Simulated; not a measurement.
# B2Fe2Sm, PBE: a self-consistent calculation at fixed positions

Program: an electronic-structure code (development build), plane waves with its own PAW datasets. The cell is a known structure type with other elements put in, then strained and with its atoms displaced. It was generated, and needn't be a real material.

## Input

Lengths are in Å, energies in eV and positions fractional. Keys for the starting density, mixing and convergence are left out.

```yaml
crystal:
  lattice:
    - [-0.04222, 3.668402, -0.000658]
    - [3.580122, -0.04222, 0.032542]
    - [1.725499, 1.81397, -4.758449]
  atoms:
    - { symbol: B, position: [0.33517, 0.453775, 0.28254] }
    - { symbol: B, position: [0.706118, 0.609482, 0.715946] }
    - { symbol: Fe, position: [0.742424, 0.256437, 0.49758] }
    - { symbol: Fe, position: [0.208222, 0.7021, 0.498544] }
    - { symbol: Sm, position: [0.964757, 0.995631, 0.007144] }
kpoints:
  mp_grid: { grid: [5, 5, 4], shift: [0.5, 0.0, 0.5] }
magnetization:
  spin_polarized: false
scf:
  occupations: { method: fermi_dirac }
  lower_state_search: "off"
hamiltonian:
  pseudopotentials: { kind: paw }
  xc: pbe
basis:
  ecutwfc: 420
```

## Result

- Free energy: -17512.4483 eV per cell, -3502.4897 eV per atom (its zero depends on the PAW datasets)
- Energy extrapolated to zero smearing: -17512.0754 eV per cell
- Valence electrons: 54
- k-points at the start of the run: 50
- Spin: not polarised

Electrons near each atom are the smooth valence density's integral over a sphere (radii in Å: B 1.15, Fe 1.40, Sm 1.40). The spheres may overlap, only waves up to 11 Å⁻¹ are summed, and the values aren't ionic charges.

| Atom | Electrons |
|---|---|
| B 1 | 3.50 |
| B 2 | 3.16 |
| Fe 3 | 16.35 |
| Fe 4 | 16.88 |
| Sm 5 | 13.81 |

Long-wave Fourier components of the smooth valence density, as its integral over the cell times exp(-iG·r), in electrons:

| h k l | d, Å | Re | Im |
|---|---|---|---|
| 0 0 1 | 4.774 | -16.6 | -0.89 |
| 1 0 1 | 3.424 | 4.28 | 1.68 |
| 1 0 0 | 3.424 | 10.9 | 2.74 |
| 0 1 0 | 3.372 | 2.58 | 0.34 |
| 0 1 1 | 3.331 | 12.8 | 0.59 |
| 1 -1 0 | 2.592 | -11.9 | 1.03 |
| 1 1 1 | 2.532 | -9.97 | -5.09 |
| 1 0 2 | 2.404 | 9.98 | 1.06 |
| 1 0 -1 | 2.404 | 6.03 | 1.20 |
| 0 1 -1 | 2.400 | 11.2 | 0.63 |
| 0 0 2 | 2.387 | 24.4 | -0.11 |
| 0 1 2 | 2.357 | 4.95 | -1.26 |
| 1 -1 1 | 2.291 | 25.8 | 1.67 |
| 1 -1 -1 | 2.265 | 23.4 | 1.60 |

This state isn't known to be the ground state.
